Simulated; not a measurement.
# Se4Cs2Pd3, r2SCAN: a self-consistent calculation at fixed positions

Program: an electronic-structure code (development build), plane waves with its own PAW datasets. The cell is a known structure type with other elements put in, then strained and with its atoms displaced. It was generated, and needn't be a real material.

## Input

Lengths are in Å, energies in eV and positions fractional. Keys for the starting density, mixing and convergence are left out.

```yaml
crystal:
  lattice:
    - [3.072694, 0.05964, 5.331893]
    - [3.094259, -7.147086, -0.090793]
    - [3.35935, 0.049356, -5.499839]
  atoms:
    - { symbol: Se, position: [0.559601, 0.217697, 0.226273] }
    - { symbol: Se, position: [0.217603, 0.201833, 0.554768] }
    - { symbol: Se, position: [0.436314, 0.789383, 0.778858] }
    - { symbol: Se, position: [0.771639, 0.784192, 0.427084] }
    - { symbol: Cs, position: [0.165841, 0.672367, 0.164327] }
    - { symbol: Cs, position: [0.8374, 0.325506, 0.833821] }
    - { symbol: Pd, position: [0.492939, 0.994596, 0.500921] }
    - { symbol: Pd, position: [0.992749, 0.009255, 0.493604] }
    - { symbol: Pd, position: [0.503947, 0.002786, 0.994629] }
kpoints:
  mp_grid: { grid: [4, 3, 4], shift: [0.0, 0.5, 0.0] }
magnetization:
  spin_polarized: true
  magnetic_field: -3.55
scf:
  occupations: { method: fermi_dirac }
hamiltonian:
  pseudopotentials: { kind: paw }
  xc: r2scan
basis:
  ecutwfc: 500
```

## Result

- Free energy: -54248.4525 eV per cell, -6027.6058 eV per atom (its zero depends on the PAW datasets)
- Energy extrapolated to zero smearing: -54248.4522 eV per cell
- Valence electrons: 136
- k-points at the start of the run: 26
- Spin: collinear, with every site's spin moment under 0.01 μB

Electrons near each atom are the smooth valence density's integral over a sphere (radii in Å: Se 1.40, Cs 1.40, Pd 1.40). The spheres may overlap, only waves up to 11 Å⁻¹ are summed, and the values aren't ionic charges.

| Atom | Electrons |
|---|---|
| Se 1 | 15.28 |
| Se 2 | 15.50 |
| Se 3 | 15.34 |
| Se 4 | 15.27 |
| Cs 5 | 6.70 |
| Cs 6 | 6.71 |
| Pd 7 | 17.63 |
| Pd 8 | 17.77 |
| Pd 9 | 17.55 |

Long-wave Fourier components of the smooth valence density, as its integral over the cell times exp(-iG·r), in electrons:

| h k l | d, Å | Re | Im |
|---|---|---|---|
| 0 1 0 | 7.199 | 57.3 | -0.53 |
| 1 0 -1 | 5.410 | -33.3 | 1.31 |
| 0 0 1 | 5.315 | -30.4 | -1.54 |
| 0 1 1 | 5.214 | -30.8 | 1.54 |
| 1 0 0 | 5.107 | -30.3 | 0.19 |
| 1 1 0 | 5.006 | -29.6 | -2.72 |
| 1 -1 -1 | 4.332 | -25.1 | 2.65 |
| 1 1 -1 | 4.318 | -26.1 | 3.32 |
| 0 1 -1 | 3.711 | -12.2 | 0.10 |
| 1 -1 0 | 3.642 | -11.2 | 0.72 |
| 0 2 1 | 3.609 | -11.3 | 4.34 |
| 0 2 0 | 3.599 | -8.01 | -2.05 |
| 1 2 0 | 3.534 | -11.9 | -4.26 |
| 1 1 1 | 3.211 | 39.6 | 3.15 |

This state isn't known to be the ground state.
